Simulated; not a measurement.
# Ag4Ba4, a composed functional: a self-consistent calculation at fixed positions

Program: an electronic-structure code (development build), plane waves with its own PAW datasets. The cell matches entry 2105337 of the Crystallography Open Database, at 0.972 times its volume per atom.

## Input

Lengths are in Å, energies in eV and positions fractional. Keys for the starting density, mixing and convergence are left out.

```yaml
crystal:
  lattice:
    - [8.575233, 0.0, 0.0]
    - [0.0, 4.934944, 0.0]
    - [0.0, 0.0, 6.58818]
  atoms:
    - { symbol: Ag, position: [0.033, 0.25, 0.631] }
    - { symbol: Ag, position: [0.467, 0.75, 0.131] }
    - { symbol: Ag, position: [0.533, 0.25, 0.869] }
    - { symbol: Ag, position: [0.967, 0.75, 0.369] }
    - { symbol: Ba, position: [0.18, 0.25, 0.129] }
    - { symbol: Ba, position: [0.32, 0.75, 0.629] }
    - { symbol: Ba, position: [0.68, 0.25, 0.371] }
    - { symbol: Ba, position: [0.82, 0.75, 0.871] }
kpoints:
  mp_grid: { grid: [2, 4, 3], shift: [0.5, 0.5, 0.0] }
magnetization:
  spin_polarized: false
scf:
  occupations: { method: gaussian, width: 0.014 }
  lower_state_search: "off"
hamiltonian:
  pseudopotentials: { kind: paw }
  xc: { exchange: { slater: 0.4, b88: 0.6 }, correlation: vwn5 }
basis:
  ecutwfc: 420
```

## Result

- Free energy: -54066.5956 eV per cell, -6758.3244 eV per atom (its zero depends on the PAW datasets)
- Energy extrapolated to zero smearing: -54066.5938 eV per cell
- Valence electrons: 116
- k-points at the start of the run: 4
- Spin: not polarised

Electrons near each atom are the smooth valence density's integral over a sphere (radii in Å: Ag 1.40, Ba 1.40). The spheres may overlap, only waves up to 11 Å⁻¹ are summed, and the values aren't ionic charges.

| Atom | Electrons |
|---|---|
| Ag 1 | 18.06 |
| Ag 2 | 18.06 |
| Ag 3 | 18.06 |
| Ag 4 | 18.06 |
| Ba 5 | 7.37 |
| Ba 6 | 7.37 |
| Ba 7 | 7.37 |
| Ba 8 | 7.37 |

Long-wave Fourier components of the smooth valence density, as the integral over the cell of the density times exp(-iG·r), in electrons:

| h k l | d, Å | Re | Im |
|---|---|---|---|
| 1 0 1 | 5.224 | -36.2 | 0.00 |
| 1 0 -1 | 5.224 | -36.2 | 0.00 |
| 2 0 0 | 4.288 | 42.4 | 0.00 |
| 0 1 1 | 3.950 | 29.1 | 0.00 |
| 0 1 -1 | 3.950 | -29.1 | 0.00 |
| 2 0 1 | 3.594 | 6.71 | 0.00 |
| 2 0 -1 | 3.594 | -6.71 | 0.00 |
| 1 1 1 | 3.587 | -3.36 | 0.00 |
| 1 1 -1 | 3.587 | -3.36 | 0.00 |
| 1 -1 1 | 3.587 | 3.36 | 0.00 |
| 1 -1 -1 | 3.587 | 3.36 | 0.00 |
| 0 0 2 | 3.294 | -5.14 | 0.00 |
| 2 1 0 | 3.237 | -33.6 | 0.00 |
| 2 -1 0 | 3.237 | 33.6 | 0.00 |

This state isn't known to be the ground state.
